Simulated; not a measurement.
# Yb4Se4, r2SCAN: a self-consistent calculation at fixed positions

Program: an electronic-structure code (development build), plane waves with its own PAW datasets. The cell is strained, with displaced atoms. It was generated, and needn't be a real material.

## Input

Lengths are in Å, energies in eV and positions fractional. Keys for the starting density, mixing and convergence are left out.

```yaml
crystal:
  lattice:
    - [-5.897306, -0.169783, 0.00798]
    - [-0.00798, 0.061132, 5.99449]
    - [-2.782861, 6.000082, 3.062367]
  atoms:
    - { symbol: Yb, position: [0.281713, 0.273355, 0.513187] }
    - { symbol: Yb, position: [0.693848, 0.702124, 0.505674] }
    - { symbol: Yb, position: [0.97654, 0.489915, 0.023445] }
    - { symbol: Yb, position: [0.466157, 0.043061, 0.01291] }
    - { symbol: Se, position: [0.007363, 0.020475, 0.990879] }
    - { symbol: Se, position: [0.470394, 0.575416, 0.998751] }
    - { symbol: Se, position: [0.282288, 0.764349, 0.428561] }
    - { symbol: Se, position: [0.740483, 0.236952, 0.536916] }
kpoints:
  mp_grid: { grid: [4, 4, 3], shift: [0.5, 0.5, 0.5] }
magnetization:
  spin_polarized: false
scf:
  occupations: { method: fermi_dirac }
  lower_state_search: standard
hamiltonian:
  pseudopotentials: { kind: paw }
  xc: r2scan
basis:
  ecutwfc: 500
```

## Result

- Free energy: -77151.9398 eV per cell, -9643.9925 eV per atom (its zero depends on the PAW datasets)
- Energy extrapolated to zero smearing: -77151.8585 eV per cell
- Valence electrons: 160
- k-points at the start of the run: 24
- Spin: not polarised

Electrons near each atom are the smooth valence density's integral over a sphere (radii in Å: Yb 1.40, Se 1.40). The spheres may overlap, only waves up to 11 Å⁻¹ are summed, and the values aren't ionic charges.

| Atom | Electrons |
|---|---|
| Yb 1 | 22.07 |
| Yb 2 | 22.09 |
| Yb 3 | 22.00 |
| Yb 4 | 22.16 |
| Se 5 | 15.18 |
| Se 6 | 15.15 |
| Se 7 | 15.30 |
| Se 8 | 15.21 |

Long-wave Fourier components of the smooth valence density, as its integral over the cell times exp(-iG·r), in electrons:

| h k l | d, Å | Re | Im |
|---|---|---|---|
| 0 0 1 | 6.046 | 1.59 | -4.37 |
| 1 0 0 | 5.418 | -14.6 | -5.25 |
| 0 1 1 | 5.414 | 17.7 | 0.84 |
| 0 1 0 | 5.327 | -6.04 | -2.96 |
| 1 0 1 | 5.181 | 6.79 | -5.26 |
| 1 1 1 | 4.208 | -5.53 | -1.40 |
| 1 -1 0 | 4.194 | -0.46 | 0.28 |
| 1 -1 -1 | 3.538 | -24.7 | -12.2 |
| 1 1 0 | 3.498 | -19.5 | -14.9 |
| 1 0 -1 | 3.418 | 19.6 | -4.07 |
| 1 1 2 | 3.412 | -20.7 | 3.37 |
| 0 1 2 | 3.377 | -22.4 | -0.70 |
| 1 -1 1 | 3.361 | -25.2 | 6.22 |
| 0 1 -1 | 3.313 | -1.51 | -1.69 |

This state isn't known to be the ground state.
